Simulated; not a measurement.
# YPd2Si2, a composed functional: a self-consistent calculation at fixed positions

Program: an electronic-structure code (development build), plane waves with its own PAW datasets. The cell is strained, with displaced atoms. It was generated, and needn't be a real material.

## Input

Lengths are in Å, energies in eV and positions fractional. Keys for the starting density, mixing and convergence are left out.

```yaml
crystal:
  lattice:
    - [0.001769, 4.217477, 0.000652]
    - [4.210677, 0.001769, 0.00049]
    - [2.105639, 2.108845, -5.026683]
  atoms:
    - { symbol: "Y", position: [0.013962, 0.944541, 0.020925] }
    - { symbol: Pd, position: [0.794515, 0.206468, 0.504471] }
    - { symbol: Pd, position: [0.292437, 0.832985, 0.510501] }
    - { symbol: Si, position: [0.391187, 0.349498, 0.224529] }
    - { symbol: Si, position: [0.614668, 0.661378, 0.71127] }
kpoints:
  mp_grid: { grid: [5, 5, 4], shift: [0.0, 0.0, 0.5] }
magnetization:
  spin_polarized: false
scf:
  occupations: { method: fermi_dirac }
  lower_state_search: "off"
hamiltonian:
  pseudopotentials: { kind: paw }
  xc: { exchange: r2scan, correlation: pbesol }
basis:
  ecutwfc: 500
```

## Result

- Free energy: -19139.4104 eV per cell, -3827.8821 eV per atom (its zero depends on the PAW datasets)
- Energy extrapolated to zero smearing: -19139.3744 eV per cell
- Valence electrons: 55
- k-points at the start of the run: 50
- Spin: not polarised

Electrons near each atom are the smooth valence density's integral over a sphere (radii in Å: Y 1.40, Pd 1.40, Si 1.40). The spheres may overlap, only waves up to 11 Å⁻¹ are summed, and the values aren't ionic charges.

| Atom | Electrons |
|---|---|
| Y 1 | 8.75 |
| Pd 2 | 17.75 |
| Pd 3 | 17.93 |
| Si 4 | 3.80 |
| Si 5 | 4.23 |

Long-wave Fourier components of the smooth valence density, as its integral over the cell times exp(-iG·r), in electrons:

| h k l | d, Å | Re | Im |
|---|---|---|---|
| 0 0 1 | 5.027 | -22.8 | 0.34 |
| 1 0 0 | 3.890 | 3.90 | -0.59 |
| 1 0 1 | 3.889 | 4.56 | -2.00 |
| 0 1 0 | 3.884 | 14.8 | 1.05 |
| 0 1 1 | 3.884 | -7.53 | 2.89 |
| 1 1 1 | 2.981 | -12.1 | 10.2 |
| 1 -1 0 | 2.978 | -14.5 | 1.10 |
| 1 0 -1 | 2.624 | 4.75 | 0.13 |
| 1 0 2 | 2.623 | 4.47 | -0.85 |
| 0 1 -1 | 2.623 | -2.66 | 2.35 |
| 0 1 2 | 2.622 | 13.6 | -1.21 |
| 1 1 0 | 2.565 | 21.2 | -6.18 |
| 1 1 2 | 2.564 | 20.4 | -8.70 |
| 1 -1 -1 | 2.563 | 22.7 | -3.26 |

This state isn't known to be the ground state.
